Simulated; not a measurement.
# Na2Ge2Al2, r2SCAN: a self-consistent calculation at fixed positions

Program: an electronic-structure code (development build), plane waves with its own PAW datasets. The cell is a slab in vacuum. It was generated, and needn't be a real material.

## Input

Lengths are in Å, energies in eV and positions fractional. Keys for the starting density, mixing and convergence are left out.

```yaml
crystal:
  lattice:
    - [4.253069, 0.0, 0.0]
    - [-0.020312, 7.456317, 0.0]
    - [0.0, 0.0, 15.202989]
  atoms:
    - { symbol: Na, position: [0.247896, 0.612845, 0.211817] }
    - { symbol: Na, position: [0.752323, 0.373, 0.063885] }
    - { symbol: Ge, position: [0.252985, 0.202654, 0.207636] }
    - { symbol: Ge, position: [0.759633, 0.781215, 0.068766] }
    - { symbol: Al, position: [0.251008, 0.000481, 0.065375] }
    - { symbol: Al, position: [0.758665, 0.985512, 0.208606] }
kpoints:
  mp_grid: { grid: [4, 3, 1], shift: [0.5, 0.0, 0.0] }
magnetization:
  spin_polarized: false
scf:
  occupations: { method: fermi_dirac }
  lower_state_search: "off"
hamiltonian:
  pseudopotentials: { kind: paw }
  xc: r2scan
basis:
  ecutwfc: 500
```

## Result

- Free energy: -12662.3026 eV per cell, -2110.3838 eV per atom (its zero depends on the PAW datasets)
- Energy extrapolated to zero smearing: -12662.2513 eV per cell
- Valence electrons: 52
- k-points at the start of the run: 6
- Spin: not polarised

Electrons near each atom are the smooth valence density's integral over a sphere (radii in Å: Na 1.40, Ge 1.40, Al 1.40). The spheres may overlap, only waves up to 11 Å⁻¹ are summed, and the values aren't ionic charges.

| Atom | Electrons |
|---|---|
| Na 1 | 8.18 |
| Na 2 | 8.18 |
| Ge 3 | 12.82 |
| Ge 4 | 12.82 |
| Al 5 | 1.87 |
| Al 6 | 1.88 |

Long-wave Fourier components of the smooth valence density, as its integral over the cell times exp(-iG·r), in electrons:

| h k l | d, Å | Re | Im |
|---|---|---|---|
| 0 0 1 | 15.203 | 29.7 | -34.9 |
| 0 0 2 | 7.601 | -4.84 | -29.5 |
| 0 1 0 | 7.456 | -1.12 | -0.01 |
| 0 1 1 | 6.694 | -4.64 | 4.99 |
| 0 1 -1 | 6.694 | 2.69 | 3.65 |
| 0 1 2 | 5.323 | 1.23 | 10.5 |
| 0 1 -2 | 5.323 | -2.01 | 8.57 |
| 0 0 3 | 5.068 | -8.54 | -5.12 |
| 1 0 0 | 4.253 | 0.74 | -0.02 |
| 0 1 3 | 4.191 | 9.23 | 6.13 |
| 0 1 -3 | 4.191 | -10.1 | 5.16 |
| 1 0 1 | 4.096 | -9.08 | 11.2 |
| 1 0 -1 | 4.096 | 10.5 | 11.8 |
| 0 0 4 | 3.801 | 7.74 | -2.61 |

This state isn't known to be the ground state.
